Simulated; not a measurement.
# Cd4Ni12N4, r2SCAN: a self-consistent calculation at fixed positions

Program: an electronic-structure code (development build), plane waves with its own PAW datasets. The cell is a slab in vacuum. It was generated, and needn't be a real material.

## Input

Lengths are in Å, energies in eV and positions fractional. Keys for the starting density, mixing and convergence are left out.

```yaml
crystal:
  lattice:
    - [3.803206, 0.0, 0.0]
    - [0.035227, 3.781768, 0.0]
    - [0.0, 0.0, 24.704869]
  atoms:
    - { symbol: Cd, position: [0.960391, 0.023166, 0.041754] }
    - { symbol: Cd, position: [0.040705, 0.965365, 0.188076] }
    - { symbol: Cd, position: [0.997606, 0.043362, 0.343034] }
    - { symbol: Cd, position: [0.979028, 0.058094, 0.497108] }
    - { symbol: Ni, position: [0.451037, 0.002255, 0.11466] }
    - { symbol: Ni, position: [0.476064, 0.013214, 0.269316] }
    - { symbol: Ni, position: [0.472871, 0.007508, 0.423636] }
    - { symbol: Ni, position: [0.502374, 0.061528, 0.574949] }
    - { symbol: Ni, position: [0.553777, 0.516846, 0.040306] }
    - { symbol: Ni, position: [0.506239, 0.527564, 0.188036] }
    - { symbol: Ni, position: [0.481732, 0.51512, 0.346305] }
    - { symbol: Ni, position: [0.538332, 0.5366, 0.497421] }
    - { symbol: Ni, position: [0.002483, 0.51008, 0.111641] }
    - { symbol: Ni, position: [0.983068, 0.527138, 0.270405] }
    - { symbol: Ni, position: [0.956979, 0.494782, 0.420512] }
    - { symbol: Ni, position: [0.027566, 0.474126, 0.571167] }
    - { symbol: "N", position: [0.492778, 0.583645, 0.121662] }
    - { symbol: "N", position: [0.500089, 0.534643, 0.260186] }
    - { symbol: "N", position: [0.498165, 0.513719, 0.415746] }
    - { symbol: "N", position: [0.508019, 0.526457, 0.577534] }
kpoints:
  mp_grid: { grid: [5, 5, 1], shift: [0.5, 0.0, 0.0] }
magnetization:
  spin_polarized: false
scf:
  occupations: { method: fermi_dirac, width: 0.0239 }
  lower_state_search: "off"
hamiltonian:
  pseudopotentials: { kind: paw }
  xc: r2scan
basis:
  ecutwfc: 500
```

## Result

- Free energy: -104750.9423 eV per cell, -5237.5471 eV per atom (its zero depends on the PAW datasets)
- Energy extrapolated to zero smearing: -104750.9316 eV per cell
- Valence electrons: 316
- k-points at the start of the run: 13
- Spin: not polarised

Electrons near each atom are the smooth valence density's integral over a sphere (radii in Å: Cd 1.40, Ni 1.38, N 1.02). The spheres may overlap, only waves up to 11 Å⁻¹ are summed, and the values aren't ionic charges.

| Atom | Electrons |
|---|---|
| Cd 1 | 19.02 |
| Cd 2 | 19.08 |
| Cd 3 | 19.13 |
| Cd 4 | 19.15 |
| Ni 5 | 18.87 |
| Ni 6 | 18.31 |
| Ni 7 | 18.31 |
| Ni 8 | 18.16 |
| Ni 9 | 17.70 |
| Ni 10 | 19.08 |
| Ni 11 | 18.46 |
| Ni 12 | 18.11 |
| Ni 13 | 18.32 |
| Ni 14 | 18.26 |
| Ni 15 | 18.44 |
| Ni 16 | 18.10 |
| N 17 | 5.52 |
| N 18 | 5.18 |
| N 19 | 5.29 |
| N 20 | 5.01 |

Long-wave Fourier components of the smooth valence density, as its integral over the cell times exp(-iG·r), in electrons:

| h k l | d, Å | Re | Im |
|---|---|---|---|
| 0 0 1 | 24.705 | -54.5 | -145 |
| 0 0 2 | 12.352 | 41.7 | -37.6 |
| 0 0 3 | 8.235 | -26.7 | -17.0 |
| 0 0 4 | 6.176 | -0.24 | -45.6 |
| 0 0 5 | 4.941 | 1.42 | -0.35 |
| 0 0 6 | 4.117 | -24.3 | -16.0 |
| 1 0 0 | 3.803 | -13.2 | 3.25 |
| 0 1 0 | 3.782 | -15.2 | -3.06 |
| 1 0 1 | 3.759 | 1.01 | 4.45 |
| 1 0 -1 | 3.759 | 9.43 | -5.32 |
| 0 1 1 | 3.738 | 15.8 | 19.7 |
| 0 1 -1 | 3.738 | -3.67 | 8.91 |
| 1 0 2 | 3.635 | -3.92 | 18.3 |
| 1 0 -2 | 3.635 | 4.96 | 12.0 |

This state isn't known to be the ground state.
